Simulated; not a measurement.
# Li4S2O8, PBE: a self-consistent calculation at fixed positions

Program: an electronic-structure code (development build), plane waves with its own PAW datasets. The cell is strained, with displaced atoms. It was generated, and needn't be a real material.

## Input

Lengths are in Å, energies in eV and positions fractional. Keys for the starting density, mixing and convergence are left out.

```yaml
crystal:
  lattice:
    - [2.690239, 3.974942, 0.022101]
    - [2.638257, -3.939913, 0.000141]
    - [-0.025088, -0.016692, -6.089255]
  atoms:
    - { symbol: Li, position: [0.496831, 0.49977, 0.002046] }
    - { symbol: Li, position: [0.501764, 0.504074, 0.499299] }
    - { symbol: Li, position: [0.195314, 0.805579, 0.747051] }
    - { symbol: Li, position: [0.812024, 0.200955, 0.246647] }
    - { symbol: S, position: [0.864864, 0.138902, 0.744539] }
    - { symbol: S, position: [0.144984, 0.85847, 0.248934] }
    - { symbol: O, position: [0.241411, 0.752851, 0.446131] }
    - { symbol: O, position: [0.753342, 0.247243, 0.941931] }
    - { symbol: O, position: [0.758201, 0.238976, 0.556332] }
    - { symbol: O, position: [0.243456, 0.759191, 0.059789] }
    - { symbol: O, position: [0.733334, 0.805705, 0.749335] }
    - { symbol: O, position: [0.264212, 0.185784, 0.248375] }
    - { symbol: O, position: [0.812715, 0.729583, 0.243764] }
    - { symbol: O, position: [0.182346, 0.257147, 0.753203] }
kpoints:
  mp_grid: { grid: [4, 4, 3], shift: [0.0, 0.0, 0.0] }
magnetization:
  spin_polarized: false
scf:
  occupations: { method: fermi_dirac }
  lower_state_search: "off"
hamiltonian:
  pseudopotentials: { kind: paw }
  xc: pbe
basis:
  ecutwfc: 420
```

## Result

- Free energy: -7167.1574 eV per cell, -511.9398 eV per atom (its zero depends on the PAW datasets)
- Energy extrapolated to zero smearing: -7167.1574 eV per cell
- Valence electrons: 72
- k-points at the start of the run: 26
- Spin: not polarised

Electrons near each atom are the smooth valence density's integral over a sphere (radii in Å: Li 1.40, S 1.32, O 0.95). The spheres may overlap, only waves up to 11 Å⁻¹ are summed, and the values aren't ionic charges.

| Atom | Electrons |
|---|---|
| Li 1 | 3.26 |
| Li 2 | 3.19 |
| Li 3 | 3.36 |
| Li 4 | 3.33 |
| S 5 | 11.02 |
| S 6 | 11.12 |
| O 7 | 6.06 |
| O 8 | 5.99 |
| O 9 | 6.10 |
| O 10 | 6.12 |
| O 11 | 6.01 |
| O 12 | 6.04 |
| O 13 | 5.99 |
| O 14 | 6.08 |

Long-wave Fourier components of the smooth valence density, as the integral over the cell of the density times exp(-iG·r), in electrons:

| h k l | d, Å | Re | Im |
|---|---|---|---|
| 0 0 1 | 6.089 | 0.19 | -0.03 |
| 1 0 0 | 4.447 | 5.93 | -0.07 |
| 0 1 0 | 4.393 | 5.48 | 0.14 |
| 1 -1 0 | 3.957 | -2.60 | -0.36 |
| 1 0 -1 | 3.608 | 8.40 | -0.09 |
| 1 0 1 | 3.574 | -8.62 | 0.12 |
| 0 1 -1 | 3.569 | -8.40 | -0.43 |
| 0 1 1 | 3.556 | 8.12 | 0.23 |
| 1 -1 -1 | 3.326 | 12.4 | -0.96 |
| 1 -1 1 | 3.310 | -11.7 | -0.29 |
| 0 0 2 | 3.045 | -8.80 | -0.86 |
| 1 1 0 | 2.664 | 11.2 | -0.88 |
| 1 0 -2 | 2.524 | -8.74 | 0.25 |
| 0 1 -2 | 2.507 | -8.91 | 0.42 |

This state isn't known to be the ground state.
